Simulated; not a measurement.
# NZnLi, LDA: a self-consistent calculation at fixed positions

Program: an electronic-structure code (development build), plane waves with its own PAW datasets. The cell is strained, with displaced atoms. It was generated, and needn't be a real material.

## Input

Lengths are in Å, energies in eV and positions fractional. Keys for the starting density, mixing and convergence are left out.

```yaml
crystal:
  lattice:
    - [0.017208, 2.358994, 2.348775]
    - [2.391389, -0.071753, 2.437736]
    - [2.330572, 2.387137, -0.010936]
  atoms:
    - { symbol: "N", position: [0.989169, 0.99538, 0.99789] }
    - { symbol: Zn, position: [0.750014, 0.755241, 0.741725] }
    - { symbol: Li, position: [0.21052, 0.275427, 0.241976] }
kpoints:
  mp_grid: { grid: [7, 6, 7], shift: [0.5, 0.5, 0.5] }
magnetization:
  spin_polarized: false
scf:
  occupations: { method: fermi_dirac, width: 0.1346 }
  lower_state_search: "off"
hamiltonian:
  pseudopotentials: { kind: paw }
  xc: lda
basis:
  ecutwfc: 420
```

## Result

- Free energy: -3822.9246 eV per cell, -1274.3082 eV per atom (its zero depends on the PAW datasets)
- Energy extrapolated to zero smearing: -3822.9245 eV per cell
- Valence electrons: 20
- k-points at the start of the run: 147
- Spin: not polarised

Electrons near each atom are the smooth valence density's integral over a sphere (radii in Å: N 1.02, Zn 1.40, Li 1.40). The spheres may overlap, only waves up to 11 Å⁻¹ are summed, and the values aren't ionic charges.

| Atom | Electrons |
|---|---|
| N 1 | 4.89 |
| Zn 2 | 11.94 |
| Li 3 | 3.97 |

Long-wave Fourier components of the smooth valence density, as the integral over the cell of the density times exp(-iG·r), in electrons:

| h k l | d, Å | Re | Im |
|---|---|---|---|
| 0 1 0 | 2.840 | 3.30 | 6.45 |
| 0 0 1 | 2.745 | 2.89 | 6.24 |
| 1 1 1 | 2.730 | 3.08 | -5.86 |
| 1 0 0 | 2.704 | 3.60 | 6.42 |
| 1 0 1 | 2.407 | -6.24 | -0.65 |
| 1 1 0 | 2.396 | -6.30 | 0.36 |
| 0 1 1 | 2.351 | -6.25 | 0.15 |
| 0 1 -1 | 1.734 | 8.42 | -0.74 |
| 1 2 1 | 1.706 | 8.28 | 0.09 |
| 1 -1 0 | 1.697 | 8.14 | 0.76 |
| 1 1 2 | 1.668 | 8.03 | 0.80 |
| 2 1 1 | 1.664 | 7.94 | 0.83 |
| 1 0 -1 | 1.652 | 7.95 | 0.05 |
| 1 -1 1 | 1.476 | 1.06 | 3.71 |

This state isn't known to be the ground state.
